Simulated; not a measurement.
# NdC2H6, r2SCAN: a self-consistent calculation at fixed positions

Program: an electronic-structure code (development build), plane waves with its own PAW datasets. The system is an isolated atom, molecule or cluster in a periodic box.

## Input

Lengths are in Å, energies in eV and positions fractional. Keys for the starting density, mixing and convergence are left out.

```yaml
crystal:
  lattice:
    - [15.588629, 0.0, 0.0]
    - [0.0, 13.543866, 0.0]
    - [0.0, 0.0, 15.084509]
  atoms:
    - { symbol: Nd, position: [0.546896014, 0.569678477, 0.462460108], spin: 3 }
    - { symbol: C, position: [0.602082759, 0.443608461, 0.588205747] }
    - { symbol: H, position: [0.548590016, 0.396080139, 0.608433052] }
    - { symbol: H, position: [0.655873763, 0.39987452, 0.561414641] }
    - { symbol: H, position: [0.624465901, 0.486291994, 0.644373169] }
    - { symbol: C, position: [0.3804199, 0.535881418, 0.427557554] }
    - { symbol: H, position: [0.356509205, 0.476878999, 0.468899485] }
    - { symbol: H, position: [0.344126237, 0.603919861, 0.439936633] }
    - { symbol: H, position: [0.372969229, 0.515900276, 0.355626831] }
kpoints:
  mp_grid: { grid: [1, 1, 1], shift: [0.0, 0.0, 0.0] }
magnetization:
  spin_polarized: true
scf:
  occupations: { method: gaussian, width: 0.0232 }
hamiltonian:
  pseudopotentials: { kind: paw }
  xc: r2scan
basis:
  ecutwfc: 500
```

## Result

- Free energy: -7943.3924 eV per cell, -882.5992 eV per atom (its zero depends on the PAW datasets)
- Energy extrapolated to zero smearing: -7943.3924 eV per cell
- Valence electrons: 28
- k-points at the start of the run: 1
- Spin: collinear
- Total spin moment of the cell: about 4.0 μB

Electrons near each atom are the smooth valence density's integral over a sphere (radii in Å: Nd 1.40, C 1.06, H 0.66). The spheres may overlap, only waves up to 11 Å⁻¹ are summed, and the values aren't ionic charges. The spin moments are the program's own, from other spheres that don't overlap.

| Atom | Electrons | Spin moment, μB |
|---|---|---|
| Nd 1 | 11.58 | 3.68 |
| C 2 | 4.34 | -0.02 |
| H 3 | 0.86 | 0.00 |
| H 4 | 0.86 | 0.00 |
| H 5 | 0.88 | 0.00 |
| C 6 | 4.32 | -0.02 |
| H 7 | 0.88 | 0.00 |
| H 8 | 0.86 | 0.00 |
| H 9 | 0.83 | 0.00 |

Long-wave Fourier components of the smooth valence density, as its integral over the cell times exp(-iG·r), in electrons:

| h k l | d, Å | Re | Im |
|---|---|---|---|
| 1 0 0 | 15.589 | -22.9 | 2.90 |
| 0 0 1 | 15.085 | -24.7 | -2.22 |
| 0 1 0 | 13.544 | -24.9 | 4.20 |
| 1 0 1 | 10.840 | 16.6 | -0.67 |
| 1 0 -1 | 10.840 | 24.1 | -4.50 |
| 1 1 0 | 10.224 | 21.5 | -6.26 |
| 1 -1 0 | 10.224 | 19.2 | 1.62 |
| 0 1 1 | 10.078 | 25.3 | -2.13 |
| 0 1 -1 | 10.078 | 18.7 | -6.20 |
| 1 1 1 | 8.463 | -18.1 | 4.86 |
| 1 1 -1 | 8.463 | -19.6 | 7.05 |
| 1 -1 1 | 8.463 | -11.1 | -4.22 |
| 1 -1 -1 | 8.463 | -23.5 | 0.57 |
| 2 0 0 | 7.794 | 11.1 | -6.04 |

This state isn't known to be the ground state.
